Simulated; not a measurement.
# O6PtNa2H6, r2SCAN: a self-consistent calculation at fixed positions

Program: an electronic-structure code (development build), plane waves with its own PAW datasets. The cell is strained, with displaced atoms. It was generated, and needn't be a real material.

## Input

Lengths are in Å, energies in eV and positions fractional. Keys for the starting density, mixing and convergence are left out.

```yaml
crystal:
  lattice:
    - [2.891298, 5.052005, -0.004754]
    - [-2.918215, 5.067545, 0.016057]
    - [-0.01697, 0.005322, 4.772799]
  atoms:
    - { symbol: O, position: [0.304127, 0.726306, 0.265648] }
    - { symbol: O, position: [0.973576, 0.299612, 0.267084] }
    - { symbol: O, position: [0.728413, 0.971045, 0.267174] }
    - { symbol: O, position: [0.69205, 0.283036, 0.741728] }
    - { symbol: O, position: [0.026052, 0.703616, 0.722744] }
    - { symbol: O, position: [0.264195, 0.033951, 0.737193] }
    - { symbol: Pt, position: [0.990851, 0.994219, 0.998133] }
    - { symbol: Na, position: [0.340266, 0.328812, 0.998454] }
    - { symbol: Na, position: [0.680973, 0.661604, 0.006727] }
    - { symbol: H, position: [0.356894, 0.781799, 0.389174] }
    - { symbol: H, position: [0.852717, 0.355796, 0.391899] }
    - { symbol: H, position: [0.807273, 0.856402, 0.401006] }
    - { symbol: H, position: [0.653904, 0.190675, 0.584705] }
    - { symbol: H, position: [0.151914, 0.656055, 0.584215] }
    - { symbol: H, position: [0.19799, 0.147053, 0.593614] }
kpoints:
  mp_grid: { grid: [4, 4, 4], shift: [0.5, 0.5, 0.0] }
magnetization:
  spin_polarized: false
scf:
  occupations: { method: fermi_dirac }
  lower_state_search: "off"
hamiltonian:
  pseudopotentials: { kind: paw }
  xc: r2scan
basis:
  ecutwfc: 500
```

## Result

- Free energy: -19020.2203 eV per cell, -1268.0147 eV per atom (its zero depends on the PAW datasets)
- Energy extrapolated to zero smearing: -19020.2203 eV per cell
- Valence electrons: 78
- k-points at the start of the run: 32
- Spin: not polarised

Electrons near each atom are the smooth valence density's integral over a sphere (radii in Å: O 0.95, Pt 1.40, Na 1.40, H 0.66). The spheres may overlap, only waves up to 11 Å⁻¹ are summed, and the values aren't ionic charges.

| Atom | Electrons |
|---|---|
| O 1 | 6.00 |
| O 2 | 5.94 |
| O 3 | 5.96 |
| O 4 | 5.79 |
| O 5 | 5.88 |
| O 6 | 5.90 |
| Pt 7 | 16.95 |
| Na 8 | 8.37 |
| Na 9 | 8.38 |
| H 10 | 1.60 |
| H 11 | 1.42 |
| H 12 | 1.37 |
| H 13 | 0.95 |
| H 14 | 1.19 |
| H 15 | 1.29 |

Long-wave Fourier components of the smooth valence density, as its integral over the cell times exp(-iG·r), in electrons:

| h k l | d, Å | Re | Im |
|---|---|---|---|
| 1 1 0 | 5.060 | 13.0 | 1.46 |
| 0 1 0 | 5.050 | 12.8 | 0.27 |
| 1 0 0 | 5.027 | 13.4 | 1.22 |
| 0 0 1 | 4.773 | 22.9 | -0.32 |
| 0 1 1 | 3.481 | 7.37 | -0.18 |
| 1 1 1 | 3.476 | 0.96 | 1.26 |
| 1 0 -1 | 3.470 | 0.68 | 0.98 |
| 1 1 -1 | 3.468 | 6.86 | 0.57 |
| 0 1 -1 | 3.456 | 0.86 | -0.52 |
| 1 0 1 | 3.452 | 6.84 | 1.57 |
| 1 2 0 | 2.924 | 9.98 | 1.77 |
| 2 1 0 | 2.910 | 9.91 | -0.13 |
| 1 -1 0 | 2.905 | 11.5 | -1.23 |
| 2 2 0 | 2.530 | -4.84 | 1.93 |

This state isn't known to be the ground state.
